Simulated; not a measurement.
# Cu2Bi4O8, PBE: a self-consistent calculation at fixed positions

Program: an electronic-structure code (development build), plane waves with its own PAW datasets. The cell is strained, with displaced atoms. It was generated, and needn't be a real material.

## Input

Lengths are in Å, energies in eV and positions fractional. Keys for the starting density, mixing and convergence are left out.

```yaml
crystal:
  lattice:
    - [0.002538, 0.032342, 5.922864]
    - [4.432928, -4.392339, 2.939682]
    - [4.333368, 4.295317, -2.935978]
  atoms:
    - { symbol: Cu, position: [0.154597, 0.016351, 0.994308] }
    - { symbol: Cu, position: [0.682652, 0.999851, 0.00547] }
    - { symbol: Bi, position: [0.323926, 0.846498, 0.489118] }
    - { symbol: Bi, position: [0.185831, 0.508595, 0.838759] }
    - { symbol: Bi, position: [0.689451, 0.154149, 0.514427] }
    - { symbol: Bi, position: [0.830076, 0.509414, 0.178899] }
    - { symbol: O, position: [0.832261, 0.918067, 0.28278] }
    - { symbol: O, position: [0.758163, 0.703349, 0.910059] }
    - { symbol: O, position: [0.46445, 0.090248, 0.71686] }
    - { symbol: O, position: [0.534732, 0.300262, 0.111319] }
    - { symbol: O, position: [0.273481, 0.116204, 0.302224] }
    - { symbol: O, position: [0.365053, 0.7122, 0.117234] }
    - { symbol: O, position: [0.076216, 0.89908, 0.697377] }
    - { symbol: O, position: [0.947755, 0.297289, 0.905939] }
kpoints:
  mp_grid: { grid: [4, 3, 3], shift: [0.0, 0.5, 0.0] }
magnetization:
  spin_polarized: true
scf:
  occupations: { method: fermi_dirac }
hamiltonian:
  pseudopotentials: { kind: paw }
  xc: pbe
basis:
  ecutwfc: 420
```

## Result

- Free energy: -67368.0425 eV per cell, -4812.0030 eV per atom (its zero depends on the PAW datasets)
- Energy extrapolated to zero smearing: -67368.0079 eV per cell
- Valence electrons: 146
- k-points at the start of the run: 19
- Spin: collinear
- Total spin moment of the cell: about 0.0 μB

Electrons near each atom are the smooth valence density's integral over a sphere (radii in Å: Cu 1.40, Bi 1.40, O 0.95). The spheres may overlap, only waves up to 11 Å⁻¹ are summed, and the values aren't ionic charges. The spin moments are the program's own, from other spheres that don't overlap.

| Atom | Electrons | Spin moment, μB |
|---|---|---|
| Cu 1 | 19.08 | 0.35 |
| Cu 2 | 19.47 | -0.30 |
| Bi 3 | 12.63 | 0.00 |
| Bi 4 | 12.58 | 0.00 |
| Bi 5 | 12.68 | 0.00 |
| Bi 6 | 12.59 | 0.00 |
| O 7 | 5.66 | -0.03 |
| O 8 | 5.56 | -0.05 |
| O 9 | 5.61 | -0.03 |
| O 10 | 5.57 | -0.05 |
| O 11 | 5.57 | 0.05 |
| O 12 | 5.58 | 0.03 |
| O 13 | 5.63 | 0.04 |
| O 14 | 5.59 | 0.06 |

Long-wave Fourier components of the smooth valence density, as its integral over the cell times exp(-iG·r), in electrons:

| h k l | d, Å | Re | Im |
|---|---|---|---|
| 0 1 0 | 6.251 | 36.6 | -1.01 |
| 0 0 1 | 6.114 | 34.4 | -1.64 |
| 1 0 0 | 4.924 | 1.12 | 1.26 |
| 1 1 0 | 4.910 | 1.44 | 1.10 |
| 1 0 -1 | 4.905 | -0.74 | -0.15 |
| 1 1 -1 | 4.874 | 0.39 | -1.17 |
| 0 1 1 | 4.382 | 2.26 | 0.21 |
| 0 1 -1 | 4.359 | 0.55 | -1.97 |
| 1 -1 0 | 3.293 | -15.9 | -5.01 |
| 1 -1 -1 | 3.293 | 23.5 | 11.2 |
| 1 2 0 | 3.281 | 19.6 | 7.50 |
| 1 2 -1 | 3.265 | -24.6 | -6.57 |
| 1 1 1 | 3.255 | -19.0 | -3.03 |
| 1 0 1 | 3.254 | 20.7 | 10.3 |

This state isn't known to be the ground state.
